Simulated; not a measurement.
# La2Cu2Ca2, a composed functional +U: a self-consistent calculation at fixed positions

Program: an electronic-structure code (development build), plane waves with its own PAW datasets. The cell is a known structure type with other elements put in, at an estimated volume. It was generated, and needn't be a real material.

## Input

Lengths are in Å, energies in eV and positions fractional. Keys for the starting density, mixing and convergence are left out.

```yaml
crystal:
  lattice:
    - [4.51357, 0.0, 0.0]
    - [-2.256785, 3.908868, 0.0]
    - [0.0, 0.0, 8.629227]
  atoms:
    - { symbol: La, position: [0.0, 0.0, 0.0] }
    - { symbol: La, position: [0.0, 0.0, 0.5] }
    - { symbol: Cu, position: [0.3333, 0.6667, 0.25] }
    - { symbol: Cu, position: [0.6666, 0.3333, 0.75] }
    - { symbol: Ca, position: [0.3333, 0.6667, 0.75] }
    - { symbol: Ca, position: [0.6666, 0.3333, 0.25] }
kpoints:
  mp_grid: { grid: [5, 5, 2], shift: [0.0, 0.0, 0.5] }
magnetization:
  spin_polarized: false
scf:
  occupations: { method: fermi_dirac }
  lower_state_search: "off"
hamiltonian:
  pseudopotentials: { kind: paw }
  xc:
    exchange: { pbe: { weight: 1.0, kappa: 1.056, mu: 0.2705 } }
    correlation: pbe
  hubbard:
    projectors: all-electron-ortho-atomic
    sites: [{ species: Cu, l: d, u: 3.35, j: 0.43 }]
basis:
  ecutwfc: 420
```

## Result

- Free energy: -29576.3126 eV per cell, -4929.3854 eV per atom (its zero depends on the PAW datasets)
- Energy extrapolated to zero smearing: -29576.2141 eV per cell
- Valence electrons: 80
- k-points at the start of the run: 9
- Spin: not polarised

Electrons near each atom are the smooth valence density's integral over a sphere (radii in Å: La 1.40, Cu 1.40, Ca 1.40). The spheres may overlap, only waves up to 11 Å⁻¹ are summed, and the values aren't ionic charges.

| Atom | Electrons |
|---|---|
| La 1 | 8.20 |
| La 2 | 8.20 |
| Cu 3 | 18.50 |
| Cu 4 | 18.50 |
| Ca 5 | 8.78 |
| Ca 6 | 8.78 |

Eigenvalues of the Hubbard occupation matrices (for one spin):

- Cu 3 3d: 0.98 0.98 0.98 0.98 0.99
- Cu 4 3d: 0.98 0.98 0.98 0.98 0.99

Long-wave Fourier components of the smooth valence density, as its integral over the cell times exp(-iG·r), in electrons:

| h k l | d, Å | Re | Im |
|---|---|---|---|
| 0 0 2 | 4.315 | -34.8 | 0.00 |
| 0 1 0 | 3.909 | -11.4 | 0.00 |
| 1 0 0 | 3.909 | -11.4 | -0.01 |
| 1 -1 0 | 3.909 | -11.4 | -0.01 |
| 0 1 1 | 3.561 | 16.1 | 0.00 |
| 0 1 -1 | 3.561 | -16.1 | 0.00 |
| 1 0 1 | 3.561 | -16.1 | -0.01 |
| 1 0 -1 | 3.561 | 16.1 | 0.01 |
| 1 -1 1 | 3.561 | 16.1 | 0.01 |
| 1 -1 -1 | 3.561 | -16.1 | -0.01 |
| 0 1 2 | 2.897 | 27.1 | 0.00 |
| 0 1 -2 | 2.897 | 27.1 | 0.00 |
| 1 0 2 | 2.897 | 27.1 | 0.01 |
| 1 0 -2 | 2.897 | 27.1 | 0.01 |

This state isn't known to be the ground state.
